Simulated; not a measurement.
# La4Ni2O8, PBE +U: a self-consistent calculation at fixed positions

Program: an electronic-structure code (development build), plane waves with its own PAW datasets. The cell matches entry 1006131 of the Crystallography Open Database, at 0.975 times its volume per atom.

## Input

Lengths are in Å, energies in eV and positions fractional. Keys for the starting density, mixing and convergence are left out.

```yaml
crystal:
  lattice:
    - [-2.69330196, 0.0, 6.19136199]
    - [0.0, -5.48110053, 0.0]
    - [2.69330196, 0.0, 6.19136199]
  atoms:
    - { symbol: La, position: [0.3637, 0.01, 0.3637] }
    - { symbol: La, position: [0.8637, 0.49, 0.8637] }
    - { symbol: La, position: [0.6363, 0.99, 0.6363] }
    - { symbol: La, position: [0.1363, 0.51, 0.1363] }
    - { symbol: Ni, position: [0.0, 0.0, 0.0], spin: 2.0 }
    - { symbol: Ni, position: [0.5, 0.5, 0.5], spin: -2.0 }
    - { symbol: O, position: [0.741, 0.75, 0.241] }
    - { symbol: O, position: [0.759, 0.25, 0.259] }
    - { symbol: O, position: [0.259, 0.25, 0.759] }
    - { symbol: O, position: [0.241, 0.75, 0.741] }
    - { symbol: O, position: [0.1783, 0.956, 0.1783] }
    - { symbol: O, position: [0.6783, 0.544, 0.6783] }
    - { symbol: O, position: [0.8217, 0.044, 0.8217] }
    - { symbol: O, position: [0.3217, 0.456, 0.3217] }
kpoints:
  mp_grid: { grid: [4, 4, 4], shift: [0.0, 0.0, 0.0] }
magnetization:
  spin_polarized: true
scf:
  occupations: { method: fermi_dirac }
hamiltonian:
  pseudopotentials: { kind: paw }
  xc: pbe
  hubbard:
    projectors: all-electron-ortho-atomic
    sites: [{ species: Ni, l: d, u: 3.39, j: 0.67 }]
basis:
  ecutwfc: 420
```

## Result

- Free energy: -41234.5872 eV per cell, -2945.3277 eV per atom (its zero depends on the PAW datasets)
- Energy extrapolated to zero smearing: -41234.5871 eV per cell
- Valence electrons: 128
- k-points at the start of the run: 24
- Spin: collinear
- Total spin moment of the cell: about 0.0 μB

Electrons near each atom are the smooth valence density's integral over a sphere (radii in Å: La 1.40, Ni 1.38, O 0.95). The spheres may overlap, only waves up to 11 Å⁻¹ are summed, and the values aren't ionic charges. The spin moments are the program's own, from other spheres that don't overlap.

| Atom | Electrons | Spin moment, μB |
|---|---|---|
| La 1 | 8.30 | 0.00 |
| La 2 | 8.30 | 0.00 |
| La 3 | 8.30 | 0.00 |
| La 4 | 8.30 | 0.00 |
| Ni 5 | 18.33 | 1.49 |
| Ni 6 | 18.33 | -1.49 |
| O 7 | 5.77 | 0.00 |
| O 8 | 5.77 | 0.00 |
| O 9 | 5.77 | 0.00 |
| O 10 | 5.77 | 0.00 |
| O 11 | 5.65 | 0.05 |
| O 12 | 5.65 | -0.05 |
| O 13 | 5.65 | 0.05 |
| O 14 | 5.65 | -0.05 |

Long-wave Fourier components of the smooth valence density, as its integral over the cell times exp(-iG·r), in electrons:

| h k l | d, Å | Re | Im |
|---|---|---|---|
| 1 0 1 | 6.191 | 37.0 | 0.00 |
| 1 1 1 | 4.104 | 3.70 | 0.00 |
| 1 -1 1 | 4.104 | -3.71 | 0.00 |
| 0 1 1 | 3.669 | 23.5 | 0.00 |
| 0 1 -1 | 3.669 | 23.5 | 0.00 |
| 1 1 0 | 3.669 | 23.5 | 0.00 |
| 1 -1 0 | 3.669 | 23.5 | 0.00 |
| 2 0 2 | 3.096 | 24.9 | 0.00 |
| 1 1 2 | 2.812 | 21.9 | 0.00 |
| 1 -1 2 | 2.812 | 21.9 | 0.00 |
| 2 1 1 | 2.812 | 21.9 | 0.00 |
| 2 -1 1 | 2.812 | 21.9 | 0.00 |
| 0 2 0 | 2.741 | 37.0 | 0.00 |
| 2 1 2 | 2.696 | -8.61 | 0.00 |

This state isn't known to be the ground state.
